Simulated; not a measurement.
# Se6Tl4Sn2, PBE: a self-consistent calculation at fixed positions

Program: an electronic-structure code (development build), plane waves with its own PAW datasets. The cell is a slab in vacuum. It was generated, and needn't be a real material.

## Input

Lengths are in Å, energies in eV and positions fractional. Keys for the starting density, mixing and convergence are left out.

```yaml
crystal:
  lattice:
    - [7.72927, 0.0, 0.0]
    - [-0.822701, 12.165179, 0.0]
    - [0.0, 0.0, 21.27992753]
  atoms:
    - { symbol: Se, position: [0.022627, 0.18538, 0.49439881] }
    - { symbol: Se, position: [0.995814, 0.87338, 0.53665597] }
    - { symbol: Tl, position: [0.258651, 0.009144, 0.4343068] }
    - { symbol: Tl, position: [0.765207, 0.986573, 0.43349112] }
    - { symbol: Tl, position: [0.204374, 0.690117, 0.45641723] }
    - { symbol: Tl, position: [0.810199, 0.366221, 0.56535851] }
    - { symbol: Sn, position: [0.244135, 0.335428, 0.48621514] }
    - { symbol: Sn, position: [0.751559, 0.741235, 0.54925447] }
    - { symbol: Se, position: [0.530464, 0.200746, 0.50499967] }
    - { symbol: Se, position: [0.471044, 0.855973, 0.53346114] }
    - { symbol: Se, position: [0.281886, 0.493825, 0.56650888] }
    - { symbol: Se, position: [0.749182, 0.588658, 0.46206552] }
kpoints:
  mp_grid: { grid: [3, 2, 1], shift: [0.0, 0.5, 0.0] }
magnetization:
  spin_polarized: false
scf:
  occupations: { method: fermi_dirac }
hamiltonian:
  pseudopotentials: { kind: paw }
  xc: pbe
basis:
  ecutwfc: 420
```

## Result

- Free energy: -90639.6594 eV per cell, -7553.3050 eV per atom (its zero depends on the PAW datasets)
- Energy extrapolated to zero smearing: -90639.5302 eV per cell
- Valence electrons: 176
- k-points at the start of the run: 3
- Spin: not polarised

Electrons near each atom are the smooth valence density's integral over a sphere (radii in Å: Se 1.40, Tl 1.40, Sn 1.40). The spheres may overlap, only waves up to 11 Å⁻¹ are summed, and the values aren't ionic charges.

| Atom | Electrons |
|---|---|
| Se 1 | 14.96 |
| Se 2 | 14.97 |
| Tl 3 | 11.12 |
| Tl 4 | 11.12 |
| Tl 5 | 11.11 |
| Tl 6 | 11.12 |
| Sn 7 | 12.16 |
| Sn 8 | 12.20 |
| Se 9 | 14.76 |
| Se 10 | 14.81 |
| Se 11 | 14.80 |
| Se 12 | 14.80 |

Long-wave Fourier components of the smooth valence density, as its integral over the cell times exp(-iG·r), in electrons:

| h k l | d, Å | Re | Im |
|---|---|---|---|
| 0 0 1 | 21.280 | -167 | 4.04 |
| 0 1 0 | 12.165 | 6.89 | 6.34 |
| 0 0 2 | 10.640 | 142 | -7.54 |
| 0 1 1 | 10.561 | -7.93 | -15.3 |
| 0 1 -1 | 10.561 | -5.75 | 4.82 |
| 0 1 2 | 8.009 | 9.29 | 18.8 |
| 0 1 -2 | 8.009 | 4.17 | -14.5 |
| 1 0 0 | 7.712 | 5.72 | -1.67 |
| 1 0 1 | 7.250 | -7.30 | 0.56 |
| 1 0 -1 | 7.250 | -3.31 | 3.00 |
| 0 0 3 | 7.093 | -107 | 10.1 |
| 1 -1 0 | 6.722 | 14.2 | 3.70 |
| 1 -1 1 | 6.409 | -19.1 | -3.14 |
| 1 -1 -1 | 6.409 | -9.06 | -3.13 |

This state isn't known to be the ground state.
